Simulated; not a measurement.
# Hg4Cs4O6F, a composed functional: a self-consistent calculation at fixed positions

Program: an electronic-structure code (development build), plane waves with its own PAW datasets. The cell is a crystal's, with a point defect. It was generated, and needn't be a real material.

## Input

Lengths are in Å, energies in eV and positions fractional. Keys for the starting density, mixing and convergence are left out.

```yaml
crystal:
  lattice:
    - [7.221291, 0.011129, 0.024986]
    - [0.011382, 7.543993, 0.001478]
    - [-3.356052, -0.003911, 6.442551]
  atoms:
    - { symbol: Hg, position: [0.347958, 0.118433, 0.087978] }
    - { symbol: Hg, position: [0.672934, 0.62353, 0.429647] }
    - { symbol: Hg, position: [0.668745, 0.885381, 0.919275] }
    - { symbol: Hg, position: [0.330054, 0.384354, 0.584332] }
    - { symbol: Cs, position: [0.15443, 0.847005, 0.403269] }
    - { symbol: Cs, position: [0.847234, 0.353108, 0.087746] }
    - { symbol: Cs, position: [0.86134, 0.149882, 0.593944] }
    - { symbol: Cs, position: [0.164301, 0.653951, 0.908561] }
    - { symbol: O, position: [0.371956, 0.428451, 0.241154] }
    - { symbol: O, position: [0.628195, 0.91695, 0.255292] }
    - { symbol: O, position: [0.629039, 0.576985, 0.748265] }
    - { symbol: O, position: [0.37569, 0.08835, 0.746642] }
    - { symbol: O, position: [0.001991, 0.001663, 0.991271] }
    - { symbol: O, position: [0.988356, 0.513697, 0.505404] }
    - { symbol: F, position: [0.475082, 0.557768, 0.478227] }
kpoints:
  mp_grid: { grid: [3, 3, 3], shift: [0.0, 0.0, 0.0] }
magnetization:
  spin_polarized: false
scf:
  occupations: { method: fermi_dirac }
  lower_state_search: "off"
hamiltonian:
  pseudopotentials: { kind: paw }
  xc: { exchange: rpbe, correlation: pbe }
basis:
  ecutwfc: 420
```

## Result

- Free energy: -82244.0274 eV per cell, -5482.9352 eV per atom (its zero depends on the PAW datasets)
- Energy extrapolated to zero smearing: -82243.9665 eV per cell
- Valence electrons: 159
- k-points at the start of the run: 14
- Spin: not polarised

Electrons near each atom are the smooth valence density's integral over a sphere (radii in Å: Hg 1.40, Cs 1.40, O 0.95, F 0.96). The spheres may overlap, only waves up to 11 Å⁻¹ are summed, and the values aren't ionic charges.

| Atom | Electrons |
|---|---|
| Hg 1 | 18.39 |
| Hg 2 | 19.27 |
| Hg 3 | 18.39 |
| Hg 4 | 18.51 |
| Cs 5 | 6.73 |
| Cs 6 | 6.73 |
| Cs 7 | 6.74 |
| Cs 8 | 6.74 |
| O 9 | 5.44 |
| O 10 | 5.42 |
| O 11 | 5.45 |
| O 12 | 5.40 |
| O 13 | 5.48 |
| O 14 | 5.51 |
| F 15 | 7.03 |

Long-wave Fourier components of the smooth valence density, as its integral over the cell times exp(-iG·r), in electrons:

| h k l | d, Å | Re | Im |
|---|---|---|---|
| 0 1 0 | 7.544 | -6.09 | 3.41 |
| 0 0 1 | 6.454 | -6.93 | 0.32 |
| 1 0 0 | 6.416 | -31.0 | -0.11 |
| 1 0 -1 | 6.186 | 5.19 | -1.10 |
| 0 1 1 | 4.905 | 48.2 | -4.41 |
| 0 1 -1 | 4.903 | 47.0 | -3.24 |
| 1 1 0 | 4.894 | -25.8 | 0.60 |
| 1 -1 0 | 4.880 | 35.1 | 2.98 |
| 1 1 -1 | 4.789 | -8.54 | 3.36 |
| 1 -1 -1 | 4.778 | -10.5 | -3.66 |
| 0 2 0 | 3.772 | 24.9 | -5.29 |
| 1 0 1 | 3.767 | 3.45 | 2.20 |
| 1 0 -2 | 3.628 | 37.1 | 1.74 |
| 2 0 -1 | 3.607 | -4.61 | 0.28 |

This state isn't known to be the ground state.
